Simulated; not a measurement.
# RbO2Yb2, r2SCAN: a self-consistent calculation at fixed positions

Program: an electronic-structure code (development build), plane waves with its own PAW datasets. The cell is a known structure type with other elements put in, at an estimated volume. It was generated, and needn't be a real material.

## Input

Lengths are in Å, energies in eV and positions fractional. Keys for the starting density, mixing and convergence are left out.

```yaml
crystal:
  lattice:
    - [1.995691, 3.456637, 0.0]
    - [-1.995691, 3.456637, 0.0]
    - [0.0, 0.0, 7.10723]
  atoms:
    - { symbol: Rb, position: [0.0, 0.0, 0.0] }
    - { symbol: O, position: [0.3333, 0.3334, 0.62] }
    - { symbol: O, position: [0.6667, 0.6666, 0.38] }
    - { symbol: Yb, position: [0.3333, 0.3334, 0.29] }
    - { symbol: Yb, position: [0.6667, 0.6666, 0.71] }
kpoints:
  mp_grid: { grid: [5, 5, 3], shift: [0.0, 0.0, 0.0] }
magnetization:
  spin_polarized: false
scf:
  occupations: { method: fermi_dirac }
  lower_state_search: standard
hamiltonian:
  pseudopotentials: { kind: paw }
  xc: r2scan
basis:
  ecutwfc: 500
```

## Result

- Free energy: -32029.7960 eV per cell, -6405.9592 eV per atom (its zero depends on the PAW datasets)
- Energy extrapolated to zero smearing: -32029.7470 eV per cell
- Valence electrons: 69
- k-points at the start of the run: 24
- Spin: not polarised

Electrons near each atom are the smooth valence density's integral over a sphere (radii in Å: Rb 1.40, O 0.95, Yb 1.40). The spheres may overlap, only waves up to 11 Å⁻¹ are summed, and the values aren't ionic charges.

| Atom | Electrons |
|---|---|
| Rb 1 | 7.64 |
| O 2 | 5.64 |
| O 3 | 5.64 |
| Yb 4 | 22.15 |
| Yb 5 | 22.15 |

Long-wave Fourier components of the smooth valence density, as its integral over the cell times exp(-iG·r), in electrons:

| h k l | d, Å | Re | Im |
|---|---|---|---|
| 0 0 1 | 7.107 | -11.9 | 0.00 |
| 0 0 2 | 3.554 | -25.9 | 0.00 |
| 0 1 0 | 3.457 | -18.1 | 0.00 |
| 1 0 0 | 3.457 | -18.1 | 0.00 |
| 1 1 0 | 3.457 | -18.1 | 0.00 |
| 0 1 1 | 3.108 | -10.9 | 0.00 |
| 0 1 -1 | 3.108 | 34.5 | 0.00 |
| 1 0 1 | 3.108 | -10.9 | 0.00 |
| 1 0 -1 | 3.108 | 34.5 | 0.00 |
| 1 1 1 | 3.108 | 34.5 | 0.00 |
| 1 1 -1 | 3.108 | -10.9 | 0.00 |
| 0 1 2 | 2.478 | 20.9 | 0.00 |
| 0 1 -2 | 2.478 | 10.3 | 0.00 |
| 1 0 2 | 2.478 | 20.9 | 0.00 |

This state isn't known to be the ground state.
